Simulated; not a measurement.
# Bi3Tb, r2SCAN: a self-consistent calculation at fixed positions

Program: an electronic-structure code (development build), plane waves with its own PAW datasets. The cell is a slab in vacuum. It was generated, and needn't be a real material.

## Input

Lengths are in Å, energies in eV and positions fractional. Keys for the starting density, mixing and convergence are left out.

```yaml
crystal:
  lattice:
    - [4.900146, 0.0, 0.0]
    - [0.218977, 5.068151, 0.0]
    - [0.0, 0.0, 19.85214595]
  atoms:
    - { symbol: Bi, position: [0.466198, 0.977171, 0.44140782] }
    - { symbol: Bi, position: [0.445736, 0.523392, 0.5718347] }
    - { symbol: Bi, position: [0.970219, 0.552795, 0.4281653] }
    - { symbol: Tb, position: [0.965087, 0.016906, 0.57041273] }
kpoints:
  mp_grid: { grid: [4, 4, 1], shift: [0.5, 0.5, 0.0] }
magnetization:
  spin_polarized: false
scf:
  occupations: { method: fermi_dirac }
  lower_state_search: standard
hamiltonian:
  pseudopotentials: { kind: paw }
  xc: r2scan
efield:
  axis: 3
  dipole_correction: true
basis:
  ecutwfc: 500
```

## Result

- Free energy: -47184.2518 eV per cell, -11796.0629 eV per atom (its zero depends on the PAW datasets)
- Valence electrons: 64
- Spin: not polarised

Electrons near each atom are the smooth valence density's integral over a sphere (radii in Å: Bi 1.40, Tb 1.40). The spheres may overlap, only waves up to 11 Å⁻¹ are summed, and the values aren't ionic charges.

| Atom | Electrons |
|---|---|
| Bi 1 | 12.73 |
| Bi 2 | 12.81 |
| Bi 3 | 12.71 |
| Tb 4 | 16.67 |

Long-wave Fourier components of the smooth valence density, as its integral over the cell times exp(-iG·r), in electrons:

| h k l | d, Å | Re | Im |
|---|---|---|---|
| 0 0 1 | 19.852 | -57.2 | 2.67 |
| 0 0 2 | 9.926 | 39.1 | -4.43 |
| 0 0 3 | 6.617 | -15.5 | 4.76 |
| 0 1 0 | 5.068 | 4.04 | 5.65 |
| 0 0 4 | 4.963 | -7.14 | -3.67 |
| 0 1 1 | 4.911 | -1.96 | -3.02 |
| 0 1 -1 | 4.911 | -6.27 | -7.03 |
| 1 0 0 | 4.896 | 3.90 | -0.89 |
| 1 0 1 | 4.753 | -2.88 | 1.47 |
| 1 0 -1 | 4.753 | -3.60 | 0.18 |
| 0 1 2 | 4.514 | 0.39 | -0.05 |
| 0 1 -2 | 4.514 | 7.93 | 6.82 |
| 1 0 2 | 4.391 | 0.94 | -2.25 |
| 1 0 -2 | 4.391 | 1.95 | 0.92 |

This state isn't known to be the ground state.
